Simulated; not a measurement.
# Ti12O23N, r2SCAN: a self-consistent calculation at fixed positions

Program: an electronic-structure code (development build), plane waves with its own PAW datasets. The cell is a crystal's, with a point defect. It was generated, and needn't be a real material.

## Input

Lengths are in Å, energies in eV and positions fractional. Keys for the starting density, mixing and convergence are left out.

```yaml
crystal:
  lattice:
    - [4.55119677, 4.55119677, 0.0]
    - [-4.55119677, 4.55119677, 0.0]
    - [0.0, 0.0, 8.80656574]
  atoms:
    - { symbol: Ti, position: [0.0, 0.997105832, 0.997538973] }
    - { symbol: Ti, position: [0.0, 0.0, 0.333333333] }
    - { symbol: Ti, position: [0.0, 0.997105832, 0.669127694] }
    - { symbol: Ti, position: [0.5, 0.5, 0.0] }
    - { symbol: Ti, position: [0.5, 0.5, 0.333333333] }
    - { symbol: Ti, position: [0.5, 0.5, 0.666666667] }
    - { symbol: Ti, position: [0.5, 0.0, 0.166666667] }
    - { symbol: Ti, position: [0.5, 0.0, 0.5] }
    - { symbol: Ti, position: [0.5, 0.0, 0.833333333] }
    - { symbol: Ti, position: [0.0, 0.5, 0.166666667] }
    - { symbol: Ti, position: [0.0, 0.5, 0.5] }
    - { symbol: Ti, position: [0.0, 0.504440152, 0.833333333] }
    - { symbol: O, position: [0.304, 0.0, 0.0] }
    - { symbol: O, position: [0.304, 0.0, 0.333333333] }
    - { symbol: O, position: [0.304, 0.0, 0.666666667] }
    - { symbol: O, position: [0.804, 0.5, 0.0] }
    - { symbol: O, position: [0.804, 0.5, 0.333333333] }
    - { symbol: O, position: [0.804, 0.5, 0.666666667] }
    - { symbol: O, position: [0.696, 0.0, 0.0] }
    - { symbol: O, position: [0.696, 0.0, 0.333333333] }
    - { symbol: O, position: [0.696, 0.0, 0.666666667] }
    - { symbol: O, position: [0.196, 0.5, 0.0] }
    - { symbol: O, position: [0.196, 0.5, 0.333333333] }
    - { symbol: O, position: [0.196, 0.5, 0.666666667] }
    - { symbol: O, position: [0.5, 0.696, 0.166666667] }
    - { symbol: O, position: [0.5, 0.696, 0.5] }
    - { symbol: O, position: [0.5, 0.696, 0.833333333] }
    - { symbol: O, position: [0.0, 0.196, 0.166666667] }
    - { symbol: O, position: [0.0, 0.196, 0.5] }
    - { symbol: O, position: [0.0, 0.196, 0.833333333] }
    - { symbol: O, position: [0.5, 0.304, 0.166666667] }
    - { symbol: O, position: [0.5, 0.304, 0.5] }
    - { symbol: O, position: [0.5, 0.304, 0.833333333] }
    - { symbol: O, position: [0.0, 0.804, 0.166666667] }
    - { symbol: O, position: [0.0, 0.804, 0.5] }
    - { symbol: "N", position: [0.0, 0.804, 0.833333333], spin: 1.0 }
kpoints:
  mp_grid: { grid: [3, 3, 2], shift: [0.5, 0.5, 0.0] }
magnetization:
  spin_polarized: true
scf:
  occupations: { method: fermi_dirac }
hamiltonian:
  pseudopotentials: { kind: paw }
  xc: r2scan
basis:
  ecutwfc: 500
```

## Result

- Free energy: -43568.7627 eV per cell, -1210.2434 eV per atom (its zero depends on the PAW datasets)
- Energy extrapolated to zero smearing: -43568.7549 eV per cell
- Valence electrons: 287
- k-points at the start of the run: 8
- Spin: collinear

Electrons near each atom are the smooth valence density's integral over a sphere (radii in Å: Ti 1.40, O 0.95, N 1.02). The spheres may overlap, only waves up to 11 Å⁻¹ are summed, and the values aren't ionic charges. The spin moments are the program's own, from other spheres that don't overlap.

| Atom | Electrons | Spin moment, μB |
|---|---|---|
| Ti 1 | 12.10 | -0.01 |
| Ti 2 | 12.03 | 0.00 |
| Ti 3 | 12.10 | -0.01 |
| Ti 4 | 12.03 | 0.00 |
| Ti 5 | 12.03 | 0.00 |
| Ti 6 | 12.03 | 0.00 |
| Ti 7 | 12.03 | 0.00 |
| Ti 8 | 12.03 | 0.00 |
| Ti 9 | 12.03 | 0.00 |
| Ti 10 | 12.03 | 0.00 |
| Ti 11 | 12.03 | 0.00 |
| Ti 12 | 12.10 | -0.02 |
| O 13 | 5.82 | 0.04 |
| O 14 | 5.82 | 0.00 |
| O 15 | 5.82 | 0.04 |
| O 16 | 5.82 | 0.03 |
| O 17 | 5.82 | 0.00 |
| O 18 | 5.82 | 0.03 |
| O 19 | 5.82 | 0.04 |
| O 20 | 5.82 | 0.00 |
| O 21 | 5.82 | 0.04 |
| O 22 | 5.82 | 0.03 |
| O 23 | 5.82 | 0.00 |
| O 24 | 5.82 | 0.03 |
| O 25 | 5.82 | 0.00 |
| O 26 | 5.82 | 0.00 |
| O 27 | 5.82 | 0.00 |
| O 28 | 5.81 | 0.00 |
| O 29 | 5.81 | 0.00 |
| O 30 | 5.81 | 0.01 |
| O 31 | 5.82 | 0.01 |
| O 32 | 5.82 | 0.01 |
| O 33 | 5.82 | 0.01 |
| O 34 | 5.82 | 0.00 |
| O 35 | 5.82 | 0.00 |
| N 36 | 4.97 | 0.51 |

Long-wave Fourier components of the smooth valence density, as its integral over the cell times exp(-iG·r), in electrons:

| h k l | d, Å | Re | Im |
|---|---|---|---|
| 0 0 1 | 8.807 | -0.37 | -0.65 |
| 0 1 0 | 6.436 | -0.34 | -0.34 |
| 1 0 0 | 6.436 | -0.94 | 0.00 |
| 0 1 1 | 5.196 | 0.45 | -0.37 |
| 0 1 -1 | 5.196 | -0.55 | -0.20 |
| 1 0 1 | 5.196 | -0.39 | -0.67 |
| 1 0 -1 | 5.196 | -0.39 | 0.67 |
| 1 1 0 | 4.551 | -0.31 | -0.43 |
| 1 -1 0 | 4.551 | -0.31 | 0.43 |
| 0 0 2 | 4.403 | 0.29 | -0.51 |
| 1 1 1 | 4.043 | 0.47 | -0.40 |
| 1 1 -1 | 4.043 | -0.58 | -0.20 |
| 1 -1 1 | 4.043 | -0.58 | 0.20 |
| 1 -1 -1 | 4.043 | 0.47 | 0.40 |

This state isn't known to be the ground state.
